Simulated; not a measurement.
# SmCo, PBE: a self-consistent calculation at fixed positions

Program: an electronic-structure code (development build), plane waves with its own PAW datasets. The cell is a known structure type with other elements put in, then strained and with its atoms displaced. It was generated, and needn't be a real material.

## Input

Lengths are in Å, energies in eV and positions fractional. Keys for the starting density, mixing and convergence are left out.

```yaml
crystal:
  lattice:
    - [0.016247, 2.83187, 2.838929]
    - [2.788571, 0.017626, 2.83755]
    - [2.781245, 2.823165, 0.024952]
  atoms:
    - { symbol: Sm, position: [0.952296, 0.032225, 0.995589] }
    - { symbol: Co, position: [0.508375, 0.454787, 0.534421] }
kpoints:
  mp_grid: { grid: [6, 6, 6], shift: [0.5, 0.5, 0.5] }
magnetization:
  spin_polarized: false
scf:
  occupations: { method: fermi_dirac }
  lower_state_search: "off"
hamiltonian:
  pseudopotentials: { kind: paw }
  xc: pbe
basis:
  ecutwfc: 420
```

## Result

- Free energy: -13365.9245 eV per cell, -6682.9622 eV per atom (its zero depends on the PAW datasets)
- Energy extrapolated to zero smearing: -13365.5816 eV per cell
- Valence electrons: 33
- k-points at the start of the run: 108
- Spin: not polarised

Electrons near each atom are the smooth valence density's integral over a sphere (radii in Å: Sm 1.40, Co 1.39). The spheres may overlap, only waves up to 11 Å⁻¹ are summed, and the values aren't ionic charges.

| Atom | Electrons |
|---|---|
| Sm 1 | 13.83 |
| Co 2 | 16.53 |

Long-wave Fourier components of the smooth valence density, as its integral over the cell times exp(-iG·r), in electrons:

| h k l | d, Å | Re | Im |
|---|---|---|---|
| 1 1 1 | 3.264 | -3.90 | 0.97 |
| 1 0 0 | 3.238 | -4.23 | 3.46 |
| 0 1 0 | 3.237 | -3.49 | -5.57 |
| 0 0 1 | 3.225 | -3.54 | 3.08 |
| 1 1 0 | 2.826 | 20.0 | 3.59 |
| 1 0 1 | 2.819 | 19.4 | -0.65 |
| 0 1 1 | 2.777 | 19.9 | -0.56 |
| 2 1 1 | 2.005 | 14.2 | 1.73 |
| 1 2 1 | 1.989 | 14.1 | 2.43 |
| 0 1 -1 | 1.986 | 13.2 | 3.43 |
| 1 1 2 | 1.981 | 14.2 | -1.14 |
| 1 -1 0 | 1.975 | 13.3 | -0.76 |
| 1 0 -1 | 1.972 | 14.1 | 2.87 |
| 2 2 1 | 1.710 | -4.43 | -1.19 |

This state isn't known to be the ground state.
